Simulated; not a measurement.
# Sb4Ni2Pr2, PBE: a self-consistent calculation at fixed positions

Program: an electronic-structure code (development build), plane waves with its own PAW datasets. The cell is a known structure type with other elements put in, then strained and with its atoms displaced. It was generated, and needn't be a real material.

## Input

Lengths are in Å, energies in eV and positions fractional. Keys for the starting density, mixing and convergence are left out.

```yaml
crystal:
  lattice:
    - [4.183227, 0.040088, -0.011032]
    - [0.040088, 4.162766, 0.054336]
    - [-0.026043, 0.128269, 9.763058]
  atoms:
    - { symbol: Sb, position: [0.30128, 0.253177, 0.656043] }
    - { symbol: Sb, position: [0.71927, 0.741722, 0.329266] }
    - { symbol: Ni, position: [0.774431, 0.247347, 0.001272] }
    - { symbol: Ni, position: [0.23696, 0.734676, 0.996032] }
    - { symbol: Pr, position: [0.280244, 0.267644, 0.250899] }
    - { symbol: Pr, position: [0.766536, 0.795155, 0.743066] }
    - { symbol: Sb, position: [0.796915, 0.282316, 0.506052] }
    - { symbol: Sb, position: [0.221006, 0.719324, 0.504434] }
kpoints:
  mp_grid: { grid: [4, 4, 2], shift: [0.0, 0.0, 0.5] }
magnetization:
  spin_polarized: false
scf:
  occupations: { method: fermi_dirac }
  lower_state_search: "off"
hamiltonian:
  pseudopotentials: { kind: paw }
  xc: pbe
basis:
  ecutwfc: 420
```

## Result

- Free energy: -51475.6043 eV per cell, -6434.4505 eV per atom (its zero depends on the PAW datasets)
- Energy extrapolated to zero smearing: -51475.2315 eV per cell
- Valence electrons: 122
- k-points at the start of the run: 16
- Spin: not polarised

Electrons near each atom are the smooth valence density's integral over a sphere (radii in Å: Sb 1.40, Ni 1.38, Pr 1.40). The spheres may overlap, only waves up to 11 Å⁻¹ are summed, and the values aren't ionic charges.

| Atom | Electrons |
|---|---|
| Sb 1 | 13.80 |
| Sb 2 | 13.60 |
| Ni 3 | 17.08 |
| Ni 4 | 17.08 |
| Pr 5 | 10.62 |
| Pr 6 | 10.65 |
| Sb 7 | 13.86 |
| Sb 8 | 13.86 |

Long-wave Fourier components of the smooth valence density, as the integral over the cell of the density times exp(-iG·r), in electrons:

| h k l | d, Å | Re | Im |
|---|---|---|---|
| 0 0 1 | 9.760 | -8.37 | 0.54 |
| 0 0 2 | 4.880 | 26.6 | -2.76 |
| 1 0 0 | 4.183 | 2.49 | 0.07 |
| 0 1 0 | 4.161 | -5.01 | -0.32 |
| 0 1 1 | 3.865 | 6.27 | 3.60 |
| 1 0 -1 | 3.852 | -1.68 | -0.93 |
| 1 0 1 | 3.837 | 4.38 | 1.89 |
| 0 1 -1 | 3.792 | 0.12 | -2.63 |
| 0 0 3 | 3.253 | 29.3 | 5.32 |
| 0 1 2 | 3.208 | -22.3 | -1.62 |
| 1 0 -2 | 3.185 | 24.3 | -2.87 |
| 1 0 2 | 3.167 | -3.51 | -1.19 |
| 0 1 -2 | 3.126 | 11.1 | -1.03 |
| 1 1 0 | 2.979 | 15.4 | 4.18 |

This state isn't known to be the ground state. Spin polarisation was switched off, and a magnetic state may lie much lower.
